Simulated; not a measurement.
# Ni2Se2, r2SCAN: a self-consistent calculation at fixed positions

Program: an electronic-structure code (development build), plane waves with its own PAW datasets. The cell is a known structure type with other elements put in, at an estimated volume. It was generated, and needn't be a real material.

## Input

Lengths are in Å, energies in eV and positions fractional. Keys for the starting density, mixing and convergence are left out.

```yaml
crystal:
  lattice:
    - [2.8142658, 2.8142658, 0.0]
    - [-2.8142658, 2.8142658, 0.0]
    - [0.0, 0.0, 5.6285316]
  atoms:
    - { symbol: Ni, position: [0.0, 0.0, 0.0], spin: 2.0 }
    - { symbol: Ni, position: [0.5, 0.5, 0.5], spin: -2.0 }
    - { symbol: Se, position: [0.5, 0.0, 0.25] }
    - { symbol: Se, position: [0.0, 0.5, 0.75] }
kpoints:
  mp_grid: { grid: [5, 5, 3], shift: [0.5, 0.5, 0.5] }
magnetization:
  spin_polarized: true
scf:
  occupations: { method: fermi_dirac, width: 0.0785 }
hamiltonian:
  pseudopotentials: { kind: paw }
  xc: r2scan
basis:
  ecutwfc: 500
```

## Result

- Free energy: -22647.3713 eV per cell, -5661.8428 eV per atom (its zero depends on the PAW datasets)
- Energy extrapolated to zero smearing: -22647.3389 eV per cell
- Valence electrons: 68
- k-points at the start of the run: 38 (the crystal's symmetry wasn't imposed)
- Spin: collinear
- Total spin moment of the cell: about 0.0 μB

Electrons near each atom are the smooth valence density's integral over a sphere (radii in Å: Ni 1.38, Se 1.40). The spheres may overlap, only waves up to 11 Å⁻¹ are summed, and the values aren't ionic charges. The spin moments are the program's own, from other spheres that don't overlap.

| Atom | Electrons | Spin moment, μB |
|---|---|---|
| Ni 1 | 17.33 | 1.13 |
| Ni 2 | 17.33 | -1.13 |
| Se 3 | 15.07 | 0.00 |
| Se 4 | 15.07 | 0.00 |

Long-wave Fourier components of the smooth valence density, as the integral over the cell of the density times exp(-iG·r), in electrons:

| h k l | d, Å | Re | Im |
|---|---|---|---|
| 0 1 1 | 3.250 | 28.0 | -22.8 |
| 0 1 -1 | 3.250 | 28.0 | 22.8 |
| 1 0 1 | 3.250 | 28.0 | 22.8 |
| 1 0 -1 | 3.250 | 28.1 | -22.8 |
| 1 1 0 | 2.814 | 5.45 | 0.04 |
| 1 -1 0 | 2.814 | 5.45 | 0.04 |
| 0 0 2 | 2.814 | 5.38 | -0.02 |
| 0 2 0 | 1.990 | 36.3 | 0.00 |
| 1 1 2 | 1.990 | 36.3 | 0.00 |
| 1 1 -2 | 1.990 | 36.4 | 0.00 |
| 1 -1 2 | 1.990 | 36.3 | 0.00 |
| 1 -1 -2 | 1.990 | 36.4 | 0.00 |
| 2 0 0 | 1.990 | 36.4 | 0.01 |
| 1 -2 1 | 1.697 | 18.0 | 13.0 |

This state isn't known to be the ground state.
